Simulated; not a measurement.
# Pd2SeCl6, r2SCAN: a self-consistent calculation at fixed positions

Program: an electronic-structure code (development build), plane waves with its own PAW datasets. The cell is a crystal's, with a point defect. It was generated, and needn't be a real material.

## Input

Lengths are in Å, energies in eV and positions fractional. Keys for the starting density, mixing and convergence are left out.

```yaml
crystal:
  lattice:
    - [0.16293, 4.364578, 4.395839]
    - [4.681115, -0.044181, 4.602949]
    - [4.618167, 4.50874, 0.018767]
  atoms:
    - { symbol: Pd, position: [0.003279, 0.0335, 0.956545] }
    - { symbol: Pd, position: [0.182781, 0.185204, 0.350767] }
    - { symbol: Se, position: [0.750728, 0.786413, 0.738169] }
    - { symbol: Cl, position: [0.757309, 0.269917, 0.245032] }
    - { symbol: Cl, position: [0.204334, 0.762028, 0.246216] }
    - { symbol: Cl, position: [0.247494, 0.794443, 0.74745] }
    - { symbol: Cl, position: [0.739418, 0.234007, 0.769835] }
    - { symbol: Cl, position: [0.256185, 0.213303, 0.774114] }
    - { symbol: Cl, position: [0.79161, 0.75218, 0.243012] }
kpoints:
  mp_grid: { grid: [4, 4, 4], shift: [0.0, 0.5, 0.5] }
magnetization:
  spin_polarized: false
scf:
  occupations: { method: fermi_dirac }
  lower_state_search: "off"
hamiltonian:
  pseudopotentials: { kind: paw }
  xc: r2scan
total_charge: 1
basis:
  ecutwfc: 500
```

## Result

- Free energy: -25953.7598 eV per cell, -2883.7511 eV per atom (its zero depends on the PAW datasets)
- Energy extrapolated to zero smearing: -25953.5992 eV per cell
- Valence electrons: 93
- k-points at the start of the run: 32
- Spin: not polarised

Electrons near each atom are the smooth valence density's integral over a sphere (radii in Å: Pd 1.40, Se 1.40, Cl 1.28). The spheres may overlap, only waves up to 11 Å⁻¹ are summed, and the values aren't ionic charges.

| Atom | Electrons |
|---|---|
| Pd 1 | 18.67 |
| Pd 2 | 16.75 |
| Se 3 | 14.32 |
| Cl 4 | 6.10 |
| Cl 5 | 6.20 |
| Cl 6 | 6.37 |
| Cl 7 | 6.43 |
| Cl 8 | 6.54 |
| Cl 9 | 6.19 |

Long-wave Fourier components of the smooth valence density, as its integral over the cell times exp(-iG·r), in electrons:

| h k l | d, Å | Re | Im |
|---|---|---|---|
| 0 1 0 | 5.321 | 27.3 | -3.93 |
| 1 1 1 | 5.249 | 13.2 | 1.99 |
| 0 0 1 | 5.225 | 6.52 | 5.15 |
| 1 0 0 | 5.004 | 23.9 | -0.49 |
| 0 1 1 | 4.563 | -2.36 | 8.22 |
| 1 1 0 | 4.483 | 1.42 | -10.9 |
| 1 0 1 | 4.455 | -3.16 | 2.55 |
| 1 2 1 | 3.282 | 25.6 | 4.72 |
| 0 1 -1 | 3.230 | 19.9 | -1.70 |
| 1 1 2 | 3.226 | 26.1 | -2.83 |
| 1 -1 0 | 3.150 | 27.2 | 0.49 |
| 1 0 -1 | 3.120 | 20.7 | 8.67 |
| 2 1 1 | 3.094 | 25.5 | 3.45 |
| 1 2 2 | 2.787 | 14.2 | 0.32 |

This state isn't known to be the ground state.
